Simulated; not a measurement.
# LiZnAs, a composed functional: a self-consistent calculation at fixed positions

Program: an electronic-structure code (development build), plane waves with its own PAW datasets. The cell is a known structure type with other elements put in, at an estimated volume. It was generated, and needn't be a real material.

## Input

Lengths are in Å, energies in eV and positions fractional. Keys for the starting density, mixing and convergence are left out.

```yaml
crystal:
  lattice:
    - [0.0, 2.932299, 2.932299]
    - [2.932299, 0.0, 2.932299]
    - [2.932299, 2.932299, 0.0]
  atoms:
    - { symbol: Li, position: [0.75, 0.75, 0.75] }
    - { symbol: Zn, position: [0.25, 0.25, 0.25] }
    - { symbol: As, position: [0.0, 0.0, 0.0] }
kpoints:
  mp_grid: { grid: [3, 3, 3], shift: [0, 0, 0] }
magnetization:
  spin_polarized: false
scf:
  occupations: { method: fermi_dirac }
hamiltonian:
  pseudopotentials: { kind: paw }
  xc:
    exchange: pbe
    correlation: pbe
    exx: { coeff: 0.102, omega: 0.134 }
basis:
  ecutwfc: 420
```

## Result

The hybrid ran on the mesh above. Its free energy and density were then corrected to a 5×5×5 mesh, by adding the change that a PBE run showed between the two meshes.

- Free energy: -8381.9292 eV per cell, -2793.9764 eV per atom (its zero depends on the PAW datasets)
- Valence electrons: 30
- k-points at the start of the run: 4
- Spin: not polarised

Electrons near each atom are the smooth valence density's integral over a sphere (radii in Å: Li 1.40, Zn 1.40, As 1.40). The spheres may overlap, only waves up to 11 Å⁻¹ are summed, and the values aren't ionic charges.

| Atom | Electrons |
|---|---|
| Li 1 | 3.00 |
| Zn 2 | 11.34 |
| As 3 | 14.38 |

Long-wave Fourier components of the smooth valence density, as its integral over the cell times exp(-iG·r), in electrons:

| h k l | d, Å | Re | Im |
|---|---|---|---|
| 0 0 1 | 3.386 | 10.9 | -6.98 |
| 0 1 0 | 3.386 | 10.9 | -6.98 |
| 1 0 0 | 3.386 | 10.9 | -6.98 |
| 1 1 1 | 3.386 | 10.9 | 6.98 |
| 0 1 1 | 2.932 | -0.19 | 0.00 |
| 1 0 1 | 2.932 | -0.19 | 0.00 |
| 1 1 0 | 2.932 | -0.19 | 0.00 |
| 0 1 -1 | 2.073 | 15.5 | 0.00 |
| 1 0 -1 | 2.073 | 15.5 | 0.00 |
| 1 1 2 | 2.073 | 15.5 | 0.00 |
| 1 -1 0 | 2.073 | 15.5 | 0.00 |
| 1 2 1 | 2.073 | 15.5 | 0.00 |
| 2 1 1 | 2.073 | 15.5 | 0.00 |
| 0 1 2 | 1.768 | 6.17 | 4.35 |

This state isn't known to be the ground state.
